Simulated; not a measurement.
# YB2Ru3, HSE06: a self-consistent calculation at fixed positions

Program: an electronic-structure code (development build), plane waves with its own PAW datasets. The cell is strained, with displaced atoms. It was generated, and needn't be a real material.

## Input

Lengths are in Å, energies in eV and positions fractional. Keys for the starting density, mixing and convergence are left out.

```yaml
crystal:
  lattice:
    - [5.598253, -0.091726, 0.028253]
    - [-2.878564, 4.741019, 0.024997]
    - [0.015608, 0.024957, 2.997123]
  atoms:
    - { symbol: "Y", position: [0.989229, 0.002393, 0.993186] }
    - { symbol: B, position: [0.333212, 0.665735, 0.985572] }
    - { symbol: B, position: [0.666859, 0.331599, 0.999533] }
    - { symbol: Ru, position: [0.5053, 0.996834, 0.513307] }
    - { symbol: Ru, position: [0.466482, 0.468321, 0.502992] }
    - { symbol: Ru, position: [0.01771, 0.524101, 0.50095] }
kpoints:
  mp_grid: { grid: [2, 2, 4], shift: [0, 0, 0] }
magnetization:
  spin_polarized: false
scf:
  occupations: { method: fermi_dirac }
hamiltonian:
  pseudopotentials: { kind: paw }
  xc: hse06
basis:
  ecutwfc: 420
```

## Result

The hybrid ran on the mesh above. Its free energy and density were then corrected to a 4×4×6 mesh, by adding the change that a PBE run showed between the two meshes.

- Free energy: -21807.2833 eV per cell, -3634.5472 eV per atom (its zero depends on the PAW datasets)
- Valence electrons: 65
- k-points at the start of the run: 12
- Spin: not polarised

Electrons near each atom are the smooth valence density's integral over a sphere (radii in Å: Y 1.40, B 1.15, Ru 1.40). The spheres may overlap, only waves up to 11 Å⁻¹ are summed, and the values aren't ionic charges.

| Atom | Electrons |
|---|---|
| Y 1 | 8.94 |
| B 2 | 3.27 |
| B 3 | 3.06 |
| Ru 4 | 15.62 |
| Ru 5 | 15.52 |
| Ru 6 | 15.59 |

Long-wave Fourier components of the smooth valence density, as the integral over the cell of the density times exp(-iG·r), in electrons:

| h k l | d, Å | Re | Im |
|---|---|---|---|
| 1 -1 0 | 4.878 | -7.37 | 1.02 |
| 1 0 0 | 4.737 | -7.12 | -3.20 |
| 0 1 0 | 4.693 | -6.89 | -0.49 |
| 0 0 1 | 2.997 | -21.0 | 1.43 |
| 2 -1 0 | 2.798 | -1.87 | -1.42 |
| 1 -2 0 | 2.770 | -2.03 | 4.46 |
| 1 1 0 | 2.693 | -2.47 | 6.08 |
| 1 -1 1 | 2.554 | 11.2 | -0.30 |
| 1 0 1 | 2.553 | 11.3 | 1.97 |
| 1 -1 -1 | 2.553 | 11.5 | 0.62 |
| 0 1 1 | 2.545 | 11.0 | 0.78 |
| 1 0 -1 | 2.513 | 10.9 | 3.24 |
| 0 1 -1 | 2.506 | 11.0 | -0.44 |
| 2 -2 0 | 2.439 | 26.0 | 0.61 |

This state isn't known to be the ground state.
